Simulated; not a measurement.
# Os2As4, r2SCAN0: a self-consistent calculation at fixed positions

Program: an electronic-structure code (development build), plane waves with its own PAW datasets. The cell is strained, with displaced atoms. It was generated, and needn't be a real material.

## Input

Lengths are in Å, energies in eV and positions fractional. Keys for the starting density, mixing and convergence are left out.

```yaml
crystal:
  lattice:
    - [5.198289, 0.002567, 0.004422]
    - [0.002932, 5.935159, 0.000153]
    - [0.002449, 7.4e-05, 2.885467]
  atoms:
    - { symbol: Os, position: [0.999192, 0.998312, 0.991022], spin: 2.0 }
    - { symbol: Os, position: [0.541092, 0.509343, 0.474841], spin: 2.0 }
    - { symbol: As, position: [0.160411, 0.369321, 0.040903] }
    - { symbol: As, position: [0.814216, 0.634799, 0.959009] }
    - { symbol: As, position: [0.654256, 0.146296, 0.47618] }
    - { symbol: As, position: [0.365495, 0.880718, 0.466545] }
kpoints:
  mp_grid: { grid: [2, 2, 4], shift: [0, 0, 0] }
magnetization:
  spin_polarized: true
scf:
  occupations: { method: fermi_dirac }
hamiltonian:
  pseudopotentials: { kind: paw }
  xc: r2scan0
basis:
  ecutwfc: 500
```

## Result

The hybrid ran on the mesh above. Its free energy and density were then corrected to a 4×3×6 mesh, by adding the change that an r2SCAN run showed between the two meshes.

- Free energy: -42241.6527 eV per cell, -7040.2754 eV per atom (its zero depends on the PAW datasets)
- Valence electrons: 92
- k-points at the start of the run: 12
- Spin: collinear, with every site's spin moment under 0.01 μB

Electrons near each atom are the smooth valence density's integral over a sphere (radii in Å: Os 1.40, As 1.40). The spheres may overlap, only waves up to 11 Å⁻¹ are summed, and the values aren't ionic charges.

| Atom | Electrons |
|---|---|
| Os 1 | 15.40 |
| Os 2 | 15.93 |
| As 3 | 14.46 |
| As 4 | 15.35 |
| As 5 | 14.94 |
| As 6 | 14.72 |

Long-wave Fourier components of the smooth valence density, as the integral over the cell of the density times exp(-iG·r), in electrons:

| h k l | d, Å | Re | Im |
|---|---|---|---|
| 0 1 0 | 5.935 | -0.06 | -0.31 |
| 1 0 0 | 5.198 | -3.40 | 5.41 |
| 1 1 0 | 3.912 | 3.71 | -5.48 |
| 1 -1 0 | 3.909 | 7.37 | -2.17 |
| 0 2 0 | 2.968 | 14.1 | -0.57 |
| 0 0 1 | 2.885 | -0.25 | -4.41 |
| 2 0 0 | 2.599 | -0.17 | -4.88 |
| 0 1 1 | 2.595 | -11.4 | 0.35 |
| 0 1 -1 | 2.595 | -5.19 | 1.37 |
| 1 2 0 | 2.578 | 30.2 | 0.36 |
| 1 -2 0 | 2.576 | -29.4 | -2.15 |
| 1 0 1 | 2.525 | 29.5 | 1.23 |
| 1 0 -1 | 2.521 | 37.4 | -5.25 |
| 2 1 0 | 2.382 | -17.3 | 6.44 |

This state isn't known to be the ground state.
